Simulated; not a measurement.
# Hg2Ge2Li4S8, PBE: a self-consistent calculation at fixed positions

Program: an electronic-structure code (development build), plane waves with its own PAW datasets. The cell is a known structure type with other elements put in, then strained and with its atoms displaced. It was generated, and needn't be a real material.

## Input

Lengths are in Å, energies in eV and positions fractional. Keys for the starting density, mixing and convergence are left out.

```yaml
crystal:
  lattice:
    - [7.731113, -0.016375, -0.030544]
    - [-0.014496, 6.955234, 0.414734]
    - [-0.025141, 0.385611, 6.902469]
  atoms:
    - { symbol: Hg, position: [0.993155, 0.848564, 0.362707] }
    - { symbol: Hg, position: [0.522884, 0.148192, 0.897143] }
    - { symbol: Ge, position: [0.486095, 0.816544, 0.381365] }
    - { symbol: Ge, position: [0.003202, 0.169499, 0.864855] }
    - { symbol: Li, position: [0.757199, 0.680336, 0.865853] }
    - { symbol: Li, position: [0.756432, 0.314795, 0.385743] }
    - { symbol: Li, position: [0.238577, 0.677393, 0.881499] }
    - { symbol: Li, position: [0.244645, 0.362213, 0.366235] }
    - { symbol: S, position: [0.976992, 0.868433, 0.79048] }
    - { symbol: S, position: [0.492074, 0.134767, 0.265883] }
    - { symbol: S, position: [0.737809, 0.682251, 0.255188] }
    - { symbol: S, position: [0.75341, 0.325013, 0.733151] }
    - { symbol: S, position: [0.263723, 0.678372, 0.259256] }
    - { symbol: S, position: [0.22325, 0.326657, 0.763298] }
    - { symbol: S, position: [0.496092, 0.791206, 0.725727] }
    - { symbol: S, position: [0.001872, 0.187163, 0.216483] }
kpoints:
  mp_grid: { grid: [3, 3, 3], shift: [0.0, 0.0, 0.5] }
magnetization:
  spin_polarized: false
scf:
  occupations: { method: fermi_dirac }
  lower_state_search: "off"
hamiltonian:
  pseudopotentials: { kind: paw }
  xc: pbe
basis:
  ecutwfc: 420
```

## Result

- Free energy: -44262.5096 eV per cell, -2766.4068 eV per atom (its zero depends on the PAW datasets)
- Energy extrapolated to zero smearing: -44262.5095 eV per cell
- Valence electrons: 128
- k-points at the start of the run: 14
- Spin: not polarised

Electrons near each atom are the smooth valence density's integral over a sphere (radii in Å: Hg 1.40, Ge 1.40, Li 1.40, S 1.32). The spheres may overlap, only waves up to 11 Å⁻¹ are summed, and the values aren't ionic charges.

| Atom | Electrons |
|---|---|
| Hg 1 | 18.60 |
| Hg 2 | 18.55 |
| Ge 3 | 13.11 |
| Ge 4 | 13.23 |
| Li 5 | 2.93 |
| Li 6 | 2.72 |
| Li 7 | 2.70 |
| Li 8 | 2.77 |
| S 9 | 5.37 |
| S 10 | 5.32 |
| S 11 | 5.31 |
| S 12 | 5.36 |
| S 13 | 5.42 |
| S 14 | 5.41 |
| S 15 | 5.28 |
| S 16 | 5.33 |

Long-wave Fourier components of the smooth valence density, as its integral over the cell times exp(-iG·r), in electrons:

| h k l | d, Å | Re | Im |
|---|---|---|---|
| 1 0 0 | 7.731 | 0.83 | 2.46 |
| 0 1 0 | 6.921 | 28.9 | 1.38 |
| 0 0 1 | 6.867 | 2.17 | -1.91 |
| 0 1 1 | 5.182 | 32.0 | -30.2 |
| 1 -1 0 | 5.166 | -0.68 | -0.06 |
| 1 0 -1 | 5.153 | -1.45 | 5.22 |
| 1 1 0 | 5.147 | 2.94 | 4.67 |
| 1 0 1 | 5.116 | -6.67 | -2.97 |
| 0 1 -1 | 4.616 | -24.8 | -27.4 |
| 1 -1 -1 | 4.321 | -1.24 | 1.70 |
| 1 1 1 | 4.288 | -2.86 | 1.76 |
| 1 1 -1 | 3.968 | -6.95 | 6.82 |
| 1 -1 1 | 3.959 | -7.75 | -5.31 |
| 2 0 0 | 3.865 | 41.7 | -1.09 |

This state isn't known to be the ground state.
